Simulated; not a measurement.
# RbZn4Ge3, a composed functional: a self-consistent calculation at fixed positions

Program: an electronic-structure code (development build), plane waves with its own PAW datasets. The cell is a known structure type with other elements put in, then strained and with its atoms displaced. It was generated, and needn't be a real material.

## Input

Lengths are in Å, energies in eV and positions fractional. Keys for the starting density, mixing and convergence are left out.

```yaml
crystal:
  lattice:
    - [4.118687, 0.00256, 0.001376]
    - [0.00256, 4.117523, -0.001792]
    - [0.003413, -0.004445, 10.231006]
  atoms:
    - { symbol: Rb, position: [0.999725, 0.007165, 0.501968] }
    - { symbol: Zn, position: [0.98792, 0.515032, 0.15601] }
    - { symbol: Zn, position: [0.507386, 0.995314, 0.158711] }
    - { symbol: Zn, position: [0.007076, 0.505276, 0.840751] }
    - { symbol: Zn, position: [0.507901, 0.003288, 0.843942] }
    - { symbol: Ge, position: [0.517405, 0.506971, 0.282602] }
    - { symbol: Ge, position: [0.491105, 0.513541, 0.713185] }
    - { symbol: Ge, position: [0.01768, 0.008457, 0.000362] }
kpoints:
  mp_grid: { grid: [5, 5, 2], shift: [0.5, 0.5, 0.0] }
magnetization:
  spin_polarized: false
scf:
  occupations: { method: fermi_dirac, width: 0.0481 }
  lower_state_search: "off"
hamiltonian:
  pseudopotentials: { kind: paw }
  xc: { exchange: { slater: 0.8, rpbe: 0.2 }, correlation: pbe }
basis:
  ecutwfc: 420
```

## Result

- Free energy: -28711.1143 eV per cell, -3588.8893 eV per atom (its zero depends on the PAW datasets)
- Energy extrapolated to zero smearing: -28711.1048 eV per cell
- Valence electrons: 99
- k-points at the start of the run: 26
- Spin: not polarised

Electrons near each atom are the smooth valence density's integral over a sphere (radii in Å: Rb 1.40, Zn 1.40, Ge 1.40). The spheres may overlap, only waves up to 11 Å⁻¹ are summed, and the values aren't ionic charges.

| Atom | Electrons |
|---|---|
| Rb 1 | 7.43 |
| Zn 2 | 11.43 |
| Zn 3 | 11.42 |
| Zn 4 | 11.40 |
| Zn 5 | 11.40 |
| Ge 6 | 13.02 |
| Ge 7 | 13.00 |
| Ge 8 | 13.07 |

Long-wave Fourier components of the smooth valence density, as its integral over the cell times exp(-iG·r), in electrons:

| h k l | d, Å | Re | Im |
|---|---|---|---|
| 0 0 1 | 10.231 | 24.7 | 0.02 |
| 0 0 2 | 5.115 | -19.9 | -0.83 |
| 1 0 0 | 4.119 | -5.67 | 0.61 |
| 0 1 0 | 4.117 | -5.60 | 1.92 |
| 1 0 1 | 3.822 | 12.8 | -0.38 |
| 0 1 -1 | 3.821 | 9.82 | 0.15 |
| 1 0 -1 | 3.820 | 7.42 | -0.92 |
| 0 1 1 | 3.819 | 10.7 | -0.02 |
| 0 0 3 | 3.410 | -17.2 | 0.51 |
| 1 0 2 | 3.209 | 32.7 | -1.93 |
| 0 1 -2 | 3.209 | 31.4 | -2.91 |
| 1 0 -2 | 3.207 | 32.1 | -2.13 |
| 0 1 2 | 3.206 | 33.6 | -1.83 |
| 1 1 0 | 2.914 | -0.71 | -1.95 |

This state isn't known to be the ground state.
